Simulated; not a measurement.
# TbRh2Si2, PBE +U: a self-consistent calculation at fixed positions

Program: an electronic-structure code (development build), plane waves with its own PAW datasets. The cell is a known structure type with other elements put in, at an estimated volume. It was generated, and needn't be a real material.

## Input

Lengths are in Å, energies in eV and positions fractional. Keys for the starting density, mixing and convergence are left out.

```yaml
crystal:
  lattice:
    - [0.0, 4.01605089, 0.0]
    - [4.01605089, 0.0, 0.0]
    - [2.00802594, 2.00802594, -5.0214664]
  atoms:
    - { symbol: Tb, position: [0.0, 0.0, 0.0], spin: 6.0 }
    - { symbol: Rh, position: [0.75, 0.25, 0.5], spin: 1.0 }
    - { symbol: Rh, position: [0.25, 0.75, 0.5], spin: 1.0 }
    - { symbol: Si, position: [0.383, 0.383, 0.234] }
    - { symbol: Si, position: [0.617, 0.617, 0.766] }
kpoints:
  mp_grid: { grid: [5, 5, 4], shift: [0.5, 0.5, 0.5] }
magnetization:
  spin_polarized: true
scf:
  occupations: { method: gaussian, width: 0.1145 }
hamiltonian:
  pseudopotentials: { kind: paw }
  xc: pbe
  hubbard:
    projectors: atomic
    sites:
      - { species: Rh, l: d, u_eff: 2.09 }
      - { species: Tb, l: f, u_eff: 3.1 }
basis:
  ecutwfc: 420
```

## Result

- Free energy: -24024.4717 eV per cell, -4804.8943 eV per atom (its zero depends on the PAW datasets)
- Energy extrapolated to zero smearing: -24024.4630 eV per cell
- Valence electrons: 61
- k-points at the start of the run: 50 (the crystal's symmetry wasn't imposed)
- Spin: collinear
- Total spin moment of the cell: about 6.2 μB

Electrons near each atom are the smooth valence density's integral over a sphere (radii in Å: Tb 1.40, Rh 1.40, Si 1.40). The spheres may overlap, only waves up to 11 Å⁻¹ are summed, and the values aren't ionic charges. The spin moments are the program's own, from other spheres that don't overlap.

| Atom | Electrons | Spin moment, μB |
|---|---|---|
| Tb 1 | 16.72 | 6.04 |
| Rh 2 | 16.61 | 0.01 |
| Rh 3 | 16.61 | 0.01 |
| Si 4 | 3.90 | 0.00 |
| Si 5 | 3.90 | 0.00 |

Long-wave Fourier components of the smooth valence density, as its integral over the cell times exp(-iG·r), in electrons:

| h k l | d, Å | Re | Im |
|---|---|---|---|
| 0 0 1 | 5.021 | -12.7 | 0.00 |
| 0 1 1 | 3.729 | 10.7 | 0.00 |
| 1 0 1 | 3.729 | 10.7 | 0.00 |
| 0 1 0 | 3.729 | 10.7 | 0.00 |
| 1 0 0 | 3.729 | 10.7 | 0.00 |
| 1 -1 0 | 2.840 | -7.73 | 0.00 |
| 1 1 1 | 2.840 | -7.73 | 0.00 |
| 0 1 2 | 2.571 | 10.7 | 0.00 |
| 1 0 2 | 2.571 | 10.7 | 0.00 |
| 0 1 -1 | 2.571 | 10.7 | 0.00 |
| 1 0 -1 | 2.571 | 10.7 | 0.00 |
| 0 0 2 | 2.511 | 26.7 | 0.00 |
| 1 1 2 | 2.472 | 27.4 | 0.00 |
| 1 -1 1 | 2.472 | 27.4 | 0.00 |

This state isn't known to be the ground state. An open f shell has many self-consistent states, and a run often ends in a higher one.
